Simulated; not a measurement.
# Si2Mg4O8, a composed functional: a self-consistent calculation at fixed positions

Program: an electronic-structure code (development build), plane waves with its own PAW datasets. The cell is strained, with displaced atoms. It was generated, and needn't be a real material.

## Input

Lengths are in Å, energies in eV and positions fractional. Keys for the starting density, mixing and convergence are left out.

```yaml
crystal:
  lattice:
    - [0.008749, 5.921144, 0.029908]
    - [5.204385, -2.952926, -0.001121]
    - [-0.013406, -0.025331, -5.002378]
  atoms:
    - { symbol: Si, position: [0.346197, 0.648826, 0.100991] }
    - { symbol: Si, position: [0.73293, 0.366827, 0.901731] }
    - { symbol: Mg, position: [0.987571, 0.981762, 0.988614] }
    - { symbol: Mg, position: [0.504556, 0.026172, 0.49028] }
    - { symbol: Mg, position: [0.515385, 0.502085, 0.501434] }
    - { symbol: Mg, position: [0.024381, 0.525281, 0.512489] }
    - { symbol: O, position: [0.838154, 0.659277, 0.779203] }
    - { symbol: O, position: [0.207685, 0.365078, 0.213154] }
    - { symbol: O, position: [0.332946, 0.671765, 0.767932] }
    - { symbol: O, position: [0.62352, 0.336559, 0.211797] }
    - { symbol: O, position: [0.360458, 0.17735, 0.765864] }
    - { symbol: O, position: [0.157488, 0.824747, 0.219247] }
    - { symbol: O, position: [0.627072, 0.806687, 0.251871] }
    - { symbol: O, position: [0.792613, 0.176746, 0.756637] }
kpoints:
  mp_grid: { grid: [4, 4, 4], shift: [0.5, 0.0, 0.0] }
magnetization:
  spin_polarized: false
scf:
  occupations: { method: fermi_dirac }
  lower_state_search: "off"
hamiltonian:
  pseudopotentials: { kind: paw }
  xc: { exchange: slater, correlation: pbe }
basis:
  ecutwfc: 420
```

## Result

- Free energy: -13139.3731 eV per cell, -938.5267 eV per atom (its zero depends on the PAW datasets)
- Energy extrapolated to zero smearing: -13139.3731 eV per cell
- Valence electrons: 96
- k-points at the start of the run: 32
- Spin: not polarised

Electrons near each atom are the smooth valence density's integral over a sphere (radii in Å: Si 1.40, Mg 1.40, O 0.95). The spheres may overlap, only waves up to 11 Å⁻¹ are summed, and the values aren't ionic charges.

| Atom | Electrons |
|---|---|
| Si 1 | 6.51 |
| Si 2 | 6.61 |
| Mg 3 | 9.28 |
| Mg 4 | 9.63 |
| Mg 5 | 9.72 |
| Mg 6 | 9.48 |
| O 7 | 5.78 |
| O 8 | 5.77 |
| O 9 | 5.74 |
| O 10 | 5.73 |
| O 11 | 5.60 |
| O 12 | 5.60 |
| O 13 | 5.78 |
| O 14 | 5.85 |

Long-wave Fourier components of the smooth valence density, as the integral over the cell of the density times exp(-iG·r), in electrons:

| h k l | d, Å | Re | Im |
|---|---|---|---|
| 0 1 0 | 5.209 | -5.85 | 2.01 |
| 1 0 0 | 5.154 | -7.07 | -0.53 |
| 1 -1 0 | 5.141 | -3.30 | -4.19 |
| 0 0 1 | 5.002 | -7.24 | 1.06 |
| 0 1 -1 | 3.618 | 9.43 | -0.13 |
| 1 0 -1 | 3.610 | 18.5 | -3.10 |
| 0 1 1 | 3.598 | 15.1 | 1.01 |
| 1 -1 -1 | 3.596 | 11.5 | 3.14 |
| 1 -1 1 | 3.574 | 16.3 | -3.31 |
| 1 0 1 | 3.569 | 10.4 | 3.06 |
| 1 1 0 | 2.999 | 2.60 | 7.15 |
| 1 -2 0 | 2.991 | 1.99 | -2.25 |
| 2 -1 0 | 2.960 | 1.90 | 0.29 |
| 0 2 0 | 2.604 | 8.85 | -2.90 |

This state isn't known to be the ground state.
